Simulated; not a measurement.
# NiO2H2, PBE0: a self-consistent calculation at fixed positions

Program: an electronic-structure code (development build), plane waves with its own PAW datasets. The cell matches entry 1548811 of the Crystallography Open Database, at 1.022 times its volume per atom.

## Input

Lengths are in Å, energies in eV and positions fractional. Keys for the starting density, mixing and convergence are left out.

```yaml
crystal:
  lattice:
    - [3.14936328, 0.0, 0.0]
    - [-1.57468164, 2.72743039, 0.0]
    - [0.0, 0.0, 4.63923733]
  atoms:
    - { symbol: Ni, position: [0.0, 0.0, 0.0], spin: 2.0 }
    - { symbol: O, position: [0.3333, 0.6667, 0.2153] }
    - { symbol: O, position: [0.6667, 0.3333, 0.7847] }
    - { symbol: H, position: [0.3333, 0.6667, 0.4537] }
    - { symbol: H, position: [0.6667, 0.3333, 0.5463] }
kpoints:
  mp_grid: { grid: [4, 4, 2], shift: [0, 0, 0] }
magnetization:
  spin_polarized: true
scf:
  occupations: { method: fermi_dirac }
hamiltonian:
  pseudopotentials: { kind: paw }
  xc: pbe0
basis:
  ecutwfc: 420
```

## Result

The hybrid ran on the mesh above. Its free energy and density were then corrected to a 7×7×4 mesh, by adding the change that a PBE run showed between the two meshes.

- Free energy: -7004.5407 eV per cell, -1400.9081 eV per atom (its zero depends on the PAW datasets)
- Valence electrons: 32
- k-points at the start of the run: 14
- Spin: collinear
- Total spin moment of the cell: about 2.0 μB

Electrons near each atom are the smooth valence density's integral over a sphere (radii in Å: Ni 1.38, O 0.95, H 0.66). The spheres may overlap, only waves up to 11 Å⁻¹ are summed, and the values aren't ionic charges. The spin moments are the program's own, from other spheres that don't overlap.

| Atom | Electrons | Spin moment, μB |
|---|---|---|
| Ni 1 | 17.59 | 1.73 |
| O 2 | 5.78 | 0.07 |
| O 3 | 5.78 | 0.07 |
| H 4 | 0.76 | 0.00 |
| H 5 | 0.76 | 0.00 |

Long-wave Fourier components of the smooth valence density, as its integral over the cell times exp(-iG·r), in electrons:

| h k l | d, Å | Re | Im |
|---|---|---|---|
| 0 0 1 | 4.639 | 16.6 | 0.00 |
| 0 1 0 | 2.727 | 8.21 | 0.00 |
| 1 0 0 | 2.727 | 8.21 | 0.00 |
| 1 -1 0 | 2.727 | 8.20 | 0.00 |
| 0 1 1 | 2.351 | 17.8 | 0.00 |
| 0 1 -1 | 2.351 | 4.95 | 0.00 |
| 1 0 1 | 2.351 | 4.95 | 0.00 |
| 1 0 -1 | 2.351 | 17.8 | 0.00 |
| 1 -1 1 | 2.351 | 17.8 | 0.00 |
| 1 -1 -1 | 2.351 | 4.95 | 0.00 |
| 0 0 2 | 2.320 | 5.58 | 0.00 |
| 0 1 2 | 1.767 | 13.0 | 0.00 |
| 0 1 -2 | 1.767 | 9.97 | 0.00 |
| 1 0 2 | 1.767 | 9.97 | 0.00 |

This state isn't known to be the ground state.
